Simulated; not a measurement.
# Hf2Si2S2, PBE: a self-consistent calculation at fixed positions

Program: an electronic-structure code (development build), plane waves with its own PAW datasets. The cell is a known structure type with other elements put in, then strained and with its atoms displaced. It was generated, and needn't be a real material.

## Input

Lengths are in Å, energies in eV and positions fractional. Keys for the starting density, mixing and convergence are left out.

```yaml
crystal:
  lattice:
    - [3.61029, -0.004351, 0.018857]
    - [-0.004351, 3.598278, -0.003578]
    - [0.043221, -0.008201, 8.293486]
  atoms:
    - { symbol: Hf, position: [0.981329, 0.469814, 0.267599] }
    - { symbol: Hf, position: [0.567595, 0.01194, 0.746819] }
    - { symbol: Si, position: [0.979807, 0.992428, 0.012558] }
    - { symbol: Si, position: [0.458098, 0.458013, 0.994915] }
    - { symbol: S, position: [0.015977, 0.496413, 0.596646] }
    - { symbol: S, position: [0.468165, 0.961736, 0.383362] }
kpoints:
  mp_grid: { grid: [5, 5, 2], shift: [0.5, 0.0, 0.0] }
magnetization:
  spin_polarized: false
scf:
  occupations: { method: gaussian, width: 0.1116 }
  lower_state_search: "off"
hamiltonian:
  pseudopotentials: { kind: paw }
  xc: pbe
basis:
  ecutwfc: 420
```

## Result

- Free energy: -34524.3328 eV per cell, -5754.0555 eV per atom (its zero depends on the PAW datasets)
- Energy extrapolated to zero smearing: -34524.3312 eV per cell
- Valence electrons: 72
- k-points at the start of the run: 26
- Spin: not polarised

Electrons near each atom are the smooth valence density's integral over a sphere (radii in Å: Hf 1.40, Si 1.40, S 1.32). The spheres may overlap, only waves up to 11 Å⁻¹ are summed, and the values aren't ionic charges.

| Atom | Electrons |
|---|---|
| Hf 1 | 23.92 |
| Hf 2 | 23.87 |
| Si 3 | 3.60 |
| Si 4 | 3.59 |
| S 5 | 5.36 |
| S 6 | 5.39 |

Long-wave Fourier components of the smooth valence density, as the integral over the cell of the density times exp(-iG·r), in electrons:

| h k l | d, Å | Re | Im |
|---|---|---|---|
| 0 0 1 | 8.293 | -4.77 | -0.55 |
| 0 0 2 | 4.147 | -34.7 | 3.72 |
| 1 0 0 | 3.610 | 1.69 | 9.01 |
| 0 1 0 | 3.598 | 0.24 | -4.74 |
| 1 0 1 | 3.323 | -7.63 | -31.3 |
| 0 1 -1 | 3.303 | 3.49 | -32.8 |
| 0 1 1 | 3.299 | 0.47 | 32.0 |
| 1 0 -1 | 3.297 | 3.75 | 31.4 |
| 0 0 3 | 2.764 | 9.59 | -0.53 |
| 1 0 2 | 2.737 | -0.32 | -9.17 |
| 0 1 -2 | 2.720 | -1.18 | 4.08 |
| 0 1 2 | 2.715 | -1.04 | 3.98 |
| 1 0 -2 | 2.709 | -0.51 | -8.40 |
| 1 -1 0 | 2.552 | -32.3 | 6.75 |

This state isn't known to be the ground state.
